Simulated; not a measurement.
# Ni4Os4Yb2, a composed functional: a self-consistent calculation at fixed positions

Program: an electronic-structure code (development build), plane waves with its own PAW datasets. The cell is disordered. It was generated, and needn't be a real material.

## Input

Lengths are in Å, energies in eV and positions fractional. Keys for the starting density, mixing and convergence are left out.

```yaml
crystal:
  lattice:
    - [5.565331, -0.727294, 0.302209]
    - [-0.493068, 5.99953, 0.603113]
    - [-0.360755, -0.187395, 4.291681]
  atoms:
    - { symbol: Ni, position: [0.024176, 0.378347, 0.685924] }
    - { symbol: Ni, position: [0.457331, 0.261585, 0.510233] }
    - { symbol: Ni, position: [0.415864, 0.57285, 0.134629] }
    - { symbol: Ni, position: [0.292016, 0.830998, 0.385836] }
    - { symbol: Os, position: [0.927798, 0.918536, 0.531601] }
    - { symbol: Os, position: [0.584168, 0.625098, 0.649443] }
    - { symbol: Os, position: [0.138866, 0.23754, 0.166863] }
    - { symbol: Os, position: [0.252919, 0.948097, 0.874574] }
    - { symbol: Yb, position: [0.673494, 0.088915, 0.10544] }
    - { symbol: Yb, position: [0.91108, 0.612378, 0.111507] }
kpoints:
  mp_grid: { grid: [3, 3, 4], shift: [0.0, 0.5, 0.0] }
magnetization:
  spin_polarized: false
scf:
  occupations: { method: fermi_dirac }
  lower_state_search: standard
hamiltonian:
  pseudopotentials: { kind: paw }
  xc: { exchange: r2scan, correlation: pbesol }
basis:
  ecutwfc: 500
```

## Result

- Free energy: -96668.9576 eV per cell, -9666.8958 eV per atom (its zero depends on the PAW datasets)
- Energy extrapolated to zero smearing: -96668.7598 eV per cell
- Valence electrons: 184
- k-points at the start of the run: 19
- Spin: not polarised

Electrons near each atom are the smooth valence density's integral over a sphere (radii in Å: Ni 1.38, Os 1.40, Yb 1.40). The spheres may overlap, only waves up to 11 Å⁻¹ are summed, and the values aren't ionic charges.

| Atom | Electrons |
|---|---|
| Ni 1 | 17.82 |
| Ni 2 | 18.25 |
| Ni 3 | 18.47 |
| Ni 4 | 18.76 |
| Os 5 | 15.53 |
| Os 6 | 15.24 |
| Os 7 | 15.47 |
| Os 8 | 15.56 |
| Yb 9 | 22.57 |
| Yb 10 | 22.62 |

Long-wave Fourier components of the smooth valence density, as its integral over the cell times exp(-iG·r), in electrons:

| h k l | d, Å | Re | Im |
|---|---|---|---|
| 0 1 0 | 5.913 | -1.88 | 3.47 |
| 1 0 0 | 5.503 | -1.10 | -12.2 |
| 1 -1 0 | 4.510 | -3.97 | -3.93 |
| 0 0 1 | 4.302 | 2.87 | -21.0 |
| 1 1 0 | 3.674 | -1.86 | -1.94 |
| 0 1 1 | 3.581 | 2.06 | -0.89 |
| 1 0 -1 | 3.408 | 8.64 | 2.95 |
| 0 1 -1 | 3.384 | -11.3 | 5.46 |
| 1 0 1 | 3.371 | 5.94 | 19.4 |
| 1 -1 -1 | 3.201 | -16.3 | 0.82 |
| 1 -1 1 | 3.031 | -12.9 | 17.0 |
| 0 2 0 | 2.956 | 0.82 | -11.7 |
| 1 -2 0 | 2.857 | -29.2 | -8.68 |
| 1 1 1 | 2.835 | 8.08 | -6.15 |

This state isn't known to be the ground state.
